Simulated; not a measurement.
# TaCuN2, PBEsol with spin-orbit coupling: a self-consistent calculation at fixed positions

Program: an electronic-structure code (development build), plane waves with its own PAW datasets. The cell is strained, with displaced atoms. It was generated, and needn't be a real material.

## Input

Lengths are in Å, energies in eV and positions fractional. Keys for the starting density, mixing and convergence are left out.

```yaml
crystal:
  lattice:
    - [3.173126, 0.02408, -0.084315]
    - [-1.565709, 2.583022, -0.004902]
    - [-0.170184, -1.830759, 5.939023]
  atoms:
    - { symbol: Ta, position: [0.499947, 0.99936, 0.501909] }
    - { symbol: Cu, position: [0.009305, 0.994371, 1.0e-06], spin: 1, spin_axis: [-0.02737, -0.29447, 0.95527] }
    - { symbol: "N", position: [0.11721, 0.23881, 0.361596] }
    - { symbol: "N", position: [0.875127, 0.747407, 0.637518] }
kpoints:
  mp_grid: { grid: [7, 7, 3], shift: [0.0, 0.5, 0.5] }
magnetization:
  noncollinear: true
  spin_orbit: true
scf:
  occupations: { method: fermi_dirac }
hamiltonian:
  pseudopotentials: { kind: paw_fr }
  xc: pbesol
basis:
  ecutwfc: 420
```

## Result

- Free energy: -17174.5503 eV per cell, -4293.6376 eV per atom (its zero depends on the PAW datasets)
- Energy extrapolated to zero smearing: -17174.5498 eV per cell
- Valence electrons: 42
- k-points at the start of the run: 147
- Spin: spinor wavefunctions, with every site's spin moment under 0.01 μB

Electrons near each atom are the smooth valence density's integral over a sphere (radii in Å: Ta 1.40, Cu 1.40, N 1.02). The spheres may overlap, only waves up to 11 Å⁻¹ are summed, and the values aren't ionic charges.

| Atom | Electrons |
|---|---|
| Ta 1 | 12.60 |
| Cu 2 | 18.25 |
| N 3 | 5.25 |
| N 4 | 5.29 |

Long-wave Fourier components of the smooth valence density, as its integral over the cell times exp(-iG·r), in electrons:

| h k l | d, Å | Re | Im |
|---|---|---|---|
| 0 0 1 | 5.899 | 1.05 | 0.10 |
| 0 0 2 | 2.949 | 19.7 | -0.16 |
| 1 -1 0 | 2.668 | 12.5 | -1.35 |
| 1 0 0 | 2.665 | 12.6 | -0.69 |
| 1 0 -1 | 2.649 | 19.6 | -0.72 |
| 0 1 -1 | 2.579 | 12.6 | 0.58 |
| 1 -1 1 | 2.553 | 19.1 | -1.34 |
| 0 1 0 | 2.466 | 18.2 | 0.49 |
| 1 -1 -1 | 2.325 | 11.9 | -1.03 |
| 0 1 -2 | 2.272 | 11.8 | 0.37 |
| 1 0 1 | 2.256 | 11.7 | -0.91 |
| 1 0 -2 | 2.227 | 3.91 | -0.90 |
| 1 -1 2 | 2.114 | 4.13 | -0.95 |
| 0 1 1 | 2.058 | 4.55 | 0.28 |

This state isn't known to be the ground state.
